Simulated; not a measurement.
# Br2Ba2H2, PBE: a self-consistent calculation at fixed positions

Program: an electronic-structure code (development build), plane waves with its own PAW datasets. The cell is strained, with displaced atoms. It was generated, and needn't be a real material.

## Input

Lengths are in Å, energies in eV and positions fractional. Keys for the starting density, mixing and convergence are left out.

```yaml
crystal:
  lattice:
    - [4.531708, 0.024776, 0.013891]
    - [0.024776, 4.592881, -0.043725]
    - [0.022651, -0.071298, 7.372655]
  atoms:
    - { symbol: Br, position: [0.182882, 0.21895, 0.695408] }
    - { symbol: Br, position: [0.751495, 0.703432, 0.306414] }
    - { symbol: Ba, position: [0.215899, 0.255408, 0.203348] }
    - { symbol: Ba, position: [0.744414, 0.717773, 0.776016] }
    - { symbol: H, position: [0.715286, 0.249966, 0.991105] }
    - { symbol: H, position: [0.235182, 0.741813, 0.998416] }
kpoints:
  mp_grid: { grid: [4, 4, 3], shift: [0.0, 0.5, 0.0] }
magnetization:
  spin_polarized: false
scf:
  occupations: { method: fermi_dirac }
  lower_state_search: "off"
hamiltonian:
  pseudopotentials: { kind: paw }
  xc: pbe
basis:
  ecutwfc: 420
```

## Result

- Free energy: -17505.2767 eV per cell, -2917.5461 eV per atom (its zero depends on the PAW datasets)
- Energy extrapolated to zero smearing: -17505.2767 eV per cell
- Valence electrons: 36
- k-points at the start of the run: 24
- Spin: not polarised

Electrons near each atom are the smooth valence density's integral over a sphere (radii in Å: Br 1.40, Ba 1.40, H 0.66). The spheres may overlap, only waves up to 11 Å⁻¹ are summed, and the values aren't ionic charges.

| Atom | Electrons |
|---|---|
| Br 1 | 6.14 |
| Br 2 | 6.14 |
| Ba 3 | 7.35 |
| Ba 4 | 7.35 |
| H 5 | 0.62 |
| H 6 | 0.62 |

Long-wave Fourier components of the smooth valence density, as the integral over the cell of the density times exp(-iG·r), in electrons:

| h k l | d, Å | Re | Im |
|---|---|---|---|
| 0 0 1 | 7.372 | 1.62 | 0.33 |
| 0 1 0 | 4.592 | -1.93 | -0.24 |
| 1 0 0 | 4.531 | 2.98 | 0.55 |
| 0 1 -1 | 3.932 | 1.87 | -1.77 |
| 1 0 1 | 3.871 | -2.60 | -0.42 |
| 0 1 1 | 3.864 | -2.04 | 0.43 |
| 1 0 -1 | 3.850 | 1.64 | -1.17 |
| 0 0 2 | 3.686 | -12.5 | -0.90 |
| 1 1 0 | 3.243 | -11.9 | -4.17 |
| 1 -1 0 | 3.208 | 12.1 | -0.16 |
| 1 1 -1 | 2.979 | 0.92 | 0.48 |
| 1 -1 1 | 2.961 | -2.12 | 0.18 |
| 1 1 1 | 2.959 | 2.89 | 1.21 |
| 1 -1 -1 | 2.922 | -1.98 | -0.15 |

This state isn't known to be the ground state.
